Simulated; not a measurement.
# Br8Sr4, PBE: a self-consistent calculation at fixed positions

Program: an electronic-structure code (development build), plane waves with its own PAW datasets. The cell is a slab in vacuum. It was generated, and needn't be a real material.

## Input

Lengths are in Å, energies in eV and positions fractional. Keys for the starting density, mixing and convergence are left out.

```yaml
crystal:
  lattice:
    - [9.401869, 0.0, 0.0]
    - [-0.000732, -4.395137, 0.0]
    - [0.0, 0.0, 28.56782393]
  atoms:
    - { symbol: Br, position: [0.145581, 0.167761, 0.44248463] }
    - { symbol: Br, position: [0.883502, 0.814729, 0.35287811] }
    - { symbol: Br, position: [0.609263, 0.734711, 0.56619156] }
    - { symbol: Br, position: [0.34636, 0.279602, 0.65616804] }
    - { symbol: Br, position: [0.846609, 0.166417, 0.65605939] }
    - { symbol: Br, position: [0.180066, 0.775516, 0.56335891] }
    - { symbol: Br, position: [0.379035, 0.70975, 0.34430135] }
    - { symbol: Br, position: [0.662644, 0.218205, 0.46304599] }
    - { symbol: Sr, position: [0.093012, 0.337547, 0.31762021] }
    - { symbol: Sr, position: [0.924481, 0.679538, 0.47786324] }
    - { symbol: Sr, position: [0.567336, 0.730606, 0.68237979] }
    - { symbol: Sr, position: [0.392124, 0.257938, 0.52090329] }
kpoints:
  mp_grid: { grid: [2, 4, 1], shift: [0.5, 0.5, 0.0] }
magnetization:
  spin_polarized: false
scf:
  occupations: { method: fermi_dirac }
hamiltonian:
  pseudopotentials: { kind: paw }
  xc: pbe
basis:
  ecutwfc: 420
efield:
  axis: 3
  dipole_correction: true
```

## Result

- Free energy: -36462.9773 eV per cell, -3038.5814 eV per atom (its zero depends on the PAW datasets)
- Energy extrapolated to zero smearing: -36462.9590 eV per cell
- Valence electrons: 96
- k-points at the start of the run: 4
- Spin: not polarised

Electrons near each atom are the smooth valence density's integral over a sphere (radii in Å: Br 1.40, Sr 1.40). The spheres may overlap, only waves up to 11 Å⁻¹ are summed, and the values aren't ionic charges.

| Atom | Electrons |
|---|---|
| Br 1 | 6.08 |
| Br 2 | 6.05 |
| Br 3 | 6.06 |
| Br 4 | 6.05 |
| Br 5 | 5.98 |
| Br 6 | 6.05 |
| Br 7 | 5.98 |
| Br 8 | 6.08 |
| Sr 9 | 7.91 |
| Sr 10 | 7.89 |
| Sr 11 | 7.91 |
| Sr 12 | 7.93 |

Long-wave Fourier components of the smooth valence density, as its integral over the cell times exp(-iG·r), in electrons:

| h k l | d, Å | Re | Im |
|---|---|---|---|
| 0 0 1 | 28.568 | -69.6 | 1.67 |
| 0 0 2 | 14.284 | 16.7 | -2.02 |
| 0 0 3 | 9.523 | 13.9 | 1.07 |
| 1 0 0 | 9.402 | -1.41 | -4.22 |
| 1 0 1 | 8.931 | -5.68 | -13.8 |
| 1 0 -1 | 8.931 | 7.27 | 19.7 |
| 1 0 2 | 7.853 | 3.73 | 17.3 |
| 1 0 -2 | 7.853 | -3.31 | -18.1 |
| 0 0 4 | 7.142 | -3.14 | 0.04 |
| 1 0 3 | 6.690 | 6.38 | -6.57 |
| 1 0 -3 | 6.690 | -6.79 | 4.59 |
| 0 0 5 | 5.714 | -23.1 | -0.60 |
| 1 0 4 | 5.687 | -14.0 | -2.13 |
| 1 0 -4 | 5.687 | 12.1 | 3.32 |

This state isn't known to be the ground state.
